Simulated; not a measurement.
# VN, r2SCAN +U: a self-consistent calculation at fixed positions

Program: an electronic-structure code (development build), plane waves with its own PAW datasets. The cell is a known structure type with other elements put in, at an estimated volume. It was generated, and needn't be a real material.

## Input

Lengths are in Å, energies in eV and positions fractional. Keys for the starting density, mixing and convergence are left out.

```yaml
crystal:
  lattice:
    - [0.0, 2.08829778, 2.08829778]
    - [2.08829778, 0.0, 2.08829778]
    - [2.08829778, 2.08829778, 0.0]
  atoms:
    - { symbol: V, position: [0.0, 0.0, 0.0], spin: 2.0 }
    - { symbol: "N", position: [0.5, 0.5, 0.5] }
kpoints:
  mp_grid: { grid: [7, 7, 7], shift: [0.0, 0.0, 0.0] }
magnetization:
  spin_polarized: true
scf:
  occupations: { method: gaussian, width: 0.0665 }
hamiltonian:
  pseudopotentials: { kind: paw }
  xc: r2scan
  hubbard:
    projectors: all-electron-ortho-atomic
    sites: [{ species: V, l: d, u_eff: 2.71 }]
basis:
  ecutwfc: 500
```

## Result

- Free energy: -3302.0229 eV per cell, -1651.0114 eV per atom (its zero depends on the PAW datasets)
- Energy extrapolated to zero smearing: -3302.0227 eV per cell
- Valence electrons: 18
- k-points at the start of the run: 172 (the crystal's symmetry wasn't imposed)
- Spin: collinear
- Total spin moment of the cell: about 2.0 μB

Electrons near each atom are the smooth valence density's integral over a sphere (radii in Å: V 1.40, N 1.02). The spheres may overlap, only waves up to 11 Å⁻¹ are summed, and the values aren't ionic charges. The spin moments are the program's own, from other spheres that don't overlap.

| Atom | Electrons | Spin moment, μB |
|---|---|---|
| V 1 | 12.82 | 1.57 |
| N 2 | 5.15 | 0.02 |

Eigenvalues of the Hubbard occupation matrices (spin up; spin down):

- V 1 3d: 0.18 0.29 0.29 0.97 0.97; 0.09 0.09 0.11 0.24 0.24

Long-wave Fourier components of the smooth valence density, as its integral over the cell times exp(-iG·r), in electrons:

| h k l | d, Å | Re | Im |
|---|---|---|---|
| 0 0 1 | 2.411 | 4.13 | 0.00 |
| 0 1 0 | 2.411 | 4.19 | 0.00 |
| 1 0 0 | 2.411 | 4.13 | 0.00 |
| 1 1 1 | 2.411 | 4.13 | 0.00 |
| 0 1 1 | 2.088 | 8.32 | 0.00 |
| 1 0 1 | 2.088 | 8.32 | 0.00 |
| 1 1 0 | 2.088 | 8.32 | 0.00 |
| 0 1 -1 | 1.477 | 4.74 | 0.00 |
| 1 0 -1 | 1.477 | 4.53 | 0.00 |
| 1 1 2 | 1.477 | 4.53 | 0.00 |
| 1 2 1 | 1.477 | 4.74 | 0.00 |
| 1 -1 0 | 1.477 | 4.74 | 0.00 |
| 2 1 1 | 1.477 | 4.53 | 0.00 |
| 0 1 2 | 1.259 | 1.92 | 0.00 |

This state isn't known to be the ground state.
